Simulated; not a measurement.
# Ag, PBE: a self-consistent calculation at fixed positions

Program: an electronic-structure code (development build), plane waves with its own PAW datasets. The system is an isolated atom, molecule or cluster in a periodic box.

## Input

Lengths are in Å, energies in eV and positions fractional. Keys for the starting density, mixing and convergence are left out.

```yaml
crystal:
  lattice:
    - [7.933702, 0.0, 0.0]
    - [0.0, 7.404425, 0.0]
    - [0.0, 0.0, 6.66068]
  atoms:
    - { symbol: Ag, position: [0.57946, 0.739828, 0.519231] }
kpoints:
  mp_grid: { grid: [1, 1, 1], shift: [0.0, 0.0, 0.0] }
magnetization:
  spin_polarized: false
scf:
  occupations: { method: fermi_dirac }
  lower_state_search: "off"
hamiltonian:
  pseudopotentials: { kind: paw }
  xc: pbe
basis:
  ecutwfc: 420
```

## Result

- Free energy: -7588.0762 eV per cell, -7588.0762 eV per atom (its zero depends on the PAW datasets)
- Energy extrapolated to zero smearing: -7588.0069 eV per cell
- Valence electrons: 19
- k-points at the start of the run: 1
- Spin: not polarised

Electrons near each atom are the smooth valence density's integral over a sphere (radii in Å: Ag 1.40). The spheres may overlap, only waves up to 11 Å⁻¹ are summed, and the values aren't ionic charges.

| Atom | Electrons |
|---|---|
| Ag 1 | 17.77 |

Long-wave Fourier components of the smooth valence density, as its integral over the cell times exp(-iG·r), in electrons:

| h k l | d, Å | Re | Im |
|---|---|---|---|
| 1 0 0 | 7.934 | -15.6 | 8.50 |
| 0 1 0 | 7.404 | -1.12 | 17.5 |
| 0 0 1 | 6.661 | -17.1 | 2.08 |
| 1 1 0 | 5.413 | -6.97 | -15.0 |
| 1 -1 0 | 5.413 | 8.82 | 14.0 |
| 1 0 1 | 5.101 | 13.2 | -9.44 |
| 1 0 -1 | 5.101 | 15.1 | -6.00 |
| 0 1 1 | 4.952 | -0.92 | -16.1 |
| 0 1 -1 | 4.952 | 2.96 | -15.8 |
| 1 1 1 | 4.201 | 8.03 | 12.9 |
| 1 1 -1 | 4.201 | 4.70 | 14.5 |
| 1 -1 1 | 4.201 | -9.61 | -11.8 |
| 1 -1 -1 | 4.201 | -6.51 | -13.7 |
| 2 0 0 | 3.967 | 8.05 | -12.5 |

This state isn't known to be the ground state.
